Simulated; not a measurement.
# Ca4Mg8Bi8, PBE: a self-consistent calculation at fixed positions

Program: an electronic-structure code (development build), plane waves with its own PAW datasets. The cell is a crystal's, with a point defect. It was generated, and needn't be a real material.

## Input

Lengths are in Å, energies in eV and positions fractional. Keys for the starting density, mixing and convergence are left out.

```yaml
crystal:
  lattice:
    - [6.957767, 4.046995, 0.158639]
    - [-4.887751, 8.525684, -0.02946]
    - [4.841232, -0.054408, 7.629442]
  atoms:
    - { symbol: Ca, position: [0.986278, 0.996283, 0.99216] }
    - { symbol: Ca, position: [0.013706, 0.503401, 0.985148] }
    - { symbol: Ca, position: [0.50452, 0.264891, 0.006504] }
    - { symbol: Ca, position: [0.484353, 0.76288, 0.01652] }
    - { symbol: Mg, position: [0.360051, 0.164168, 0.624353] }
    - { symbol: Mg, position: [0.351576, 0.644374, 0.627394] }
    - { symbol: Mg, position: [0.859543, 0.39286, 0.632891] }
    - { symbol: Mg, position: [0.836708, 0.911753, 0.624634] }
    - { symbol: Mg, position: [0.143148, 0.097203, 0.364358] }
    - { symbol: Mg, position: [0.146723, 0.595935, 0.360704] }
    - { symbol: Bi, position: [0.648538, 0.335125, 0.380956] }
    - { symbol: Mg, position: [0.652889, 0.839557, 0.362384] }
    - { symbol: Bi, position: [0.038729, 0.296181, 0.244651] }
    - { symbol: Bi, position: [0.047301, 0.811487, 0.238382] }
    - { symbol: Bi, position: [0.551538, 0.059685, 0.245202] }
    - { symbol: Bi, position: [0.565367, 0.560808, 0.24037] }
    - { symbol: Bi, position: [0.452929, 0.44656, 0.765731] }
    - { symbol: Bi, position: [0.439399, 0.926237, 0.761193] }
    - { symbol: Mg, position: [0.969312, 0.191996, 0.739918] }
    - { symbol: Bi, position: [0.963376, 0.689478, 0.75532] }
kpoints:
  mp_grid: { grid: [3, 2, 3], shift: [0.0, 0.5, 0.0] }
magnetization:
  spin_polarized: false
scf:
  occupations: { method: fermi_dirac, width: 0.0142 }
  lower_state_search: "off"
hamiltonian:
  pseudopotentials: { kind: paw }
  xc: pbe
basis:
  ecutwfc: 420
```

## Result

- Free energy: -121834.8271 eV per cell, -6091.7414 eV per atom (its zero depends on the PAW datasets)
- Energy extrapolated to zero smearing: -121834.8226 eV per cell
- Valence electrons: 240
- k-points at the start of the run: 9
- Spin: not polarised

Electrons near each atom are the smooth valence density's integral over a sphere (radii in Å: Ca 1.40, Mg 1.40, Bi 1.40). The spheres may overlap, only waves up to 11 Å⁻¹ are summed, and the values aren't ionic charges.

| Atom | Electrons |
|---|---|
| Ca 1 | 8.41 |
| Ca 2 | 8.42 |
| Ca 3 | 8.37 |
| Ca 4 | 8.40 |
| Mg 5 | 8.89 |
| Mg 6 | 8.95 |
| Mg 7 | 8.92 |
| Mg 8 | 8.87 |
| Mg 9 | 8.91 |
| Mg 10 | 8.82 |
| Bi 11 | 12.96 |
| Mg 12 | 8.91 |
| Bi 13 | 13.07 |
| Bi 14 | 13.07 |
| Bi 15 | 13.07 |
| Bi 16 | 13.03 |
| Bi 17 | 13.07 |
| Bi 18 | 13.02 |
| Mg 19 | 9.01 |
| Bi 20 | 13.03 |

Long-wave Fourier components of the smooth valence density, as its integral over the cell times exp(-iG·r), in electrons:

| h k l | d, Å | Re | Im |
|---|---|---|---|
| 0 1 0 | 9.326 | -3.58 | 0.24 |
| 0 0 1 | 7.538 | -13.6 | -7.50 |
| 1 0 1 | 7.216 | 8.19 | -5.39 |
| 0 1 -1 | 7.049 | 6.02 | 9.69 |
| 1 0 0 | 6.984 | -4.52 | 1.89 |
| 1 -1 1 | 6.120 | 0.07 | -0.17 |
| 1 1 0 | 6.083 | 4.76 | 2.88 |
| 1 1 1 | 5.368 | -4.53 | -2.60 |
| 1 -1 0 | 5.201 | -1.99 | -3.10 |
| 0 1 1 | 5.125 | -4.05 | 2.31 |
| 0 2 -1 | 4.680 | 8.10 | -3.77 |
| 0 2 0 | 4.663 | -3.23 | 5.70 |
| 1 -1 2 | 4.401 | 5.66 | -0.07 |
| 1 0 2 | 4.340 | -1.48 | 1.17 |

This state isn't known to be the ground state.
